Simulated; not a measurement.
# CH4, CAM-B3LYP: a self-consistent calculation at fixed positions

Program: an electronic-structure code (development build), plane waves with its own PAW datasets. The system is an isolated atom, molecule or cluster in a periodic box.

## Input

Lengths are in Å, energies in eV and positions fractional. Keys for the starting density, mixing and convergence are left out.

```yaml
crystal:
  lattice:
    - [9.207956, 0.0, 0.0]
    - [0.0, 9.174945, 0.0]
    - [0.0, 0.0, 8.982797]
  atoms:
    - { symbol: C, position: [0.50646962, 0.515146729, 0.490145357] }
    - { symbol: H, position: [0.411666626, 0.496510844, 0.424285849] }
    - { symbol: H, position: [0.588333374, 0.561127185, 0.421985287] }
    - { symbol: H, position: [0.546963745, 0.413147768, 0.534401133] }
    - { symbol: H, position: [0.478341873, 0.586852232, 0.578014713] }
kpoints:
  mp_grid: { grid: [1, 1, 1], shift: [0, 0, 0] }
magnetization:
  spin_polarized: false
scf:
  occupations: { method: gaussian, width: 0.0375 }
hamiltonian:
  pseudopotentials: { kind: paw }
  xc: cam_b3lyp
basis:
  ecutwfc: 420
```

## Result

- Free energy: -316.7843 eV per cell, -63.3569 eV per atom (its zero depends on the PAW datasets)
- Valence electrons: 8
- k-points at the start of the run: 1
- Spin: not polarised

Electrons near each atom are the smooth valence density's integral over a sphere (radii in Å: C 1.06, H 0.66). The spheres may overlap, only waves up to 11 Å⁻¹ are summed, and the values aren't ionic charges.

| Atom | Electrons |
|---|---|
| C 1 | 4.70 |
| H 2 | 0.90 |
| H 3 | 0.91 |
| H 4 | 0.88 |
| H 5 | 0.91 |

Long-wave Fourier components of the smooth valence density, as its integral over the cell times exp(-iG·r), in electrons:

| h k l | d, Å | Re | Im |
|---|---|---|---|
| 1 0 0 | 9.208 | -7.27 | 0.30 |
| 0 1 0 | 9.175 | -7.24 | 0.69 |
| 0 0 1 | 8.983 | -7.23 | -0.46 |
| 1 1 0 | 6.499 | 6.58 | -0.86 |
| 1 -1 0 | 6.499 | 6.60 | 0.39 |
| 1 0 1 | 6.430 | 6.60 | 0.05 |
| 1 0 -1 | 6.430 | 6.57 | -0.63 |
| 0 1 1 | 6.419 | 6.61 | -0.09 |
| 0 1 -1 | 6.419 | 6.51 | -1.07 |
| 1 1 1 | 5.266 | -6.01 | 0.51 |
| 1 1 -1 | 5.266 | -5.95 | 1.01 |
| 1 -1 1 | 5.266 | -5.95 | -0.80 |
| 1 -1 -1 | 5.266 | -6.00 | 0.20 |
| 2 0 0 | 4.604 | 5.47 | -0.50 |

This state isn't known to be the ground state.
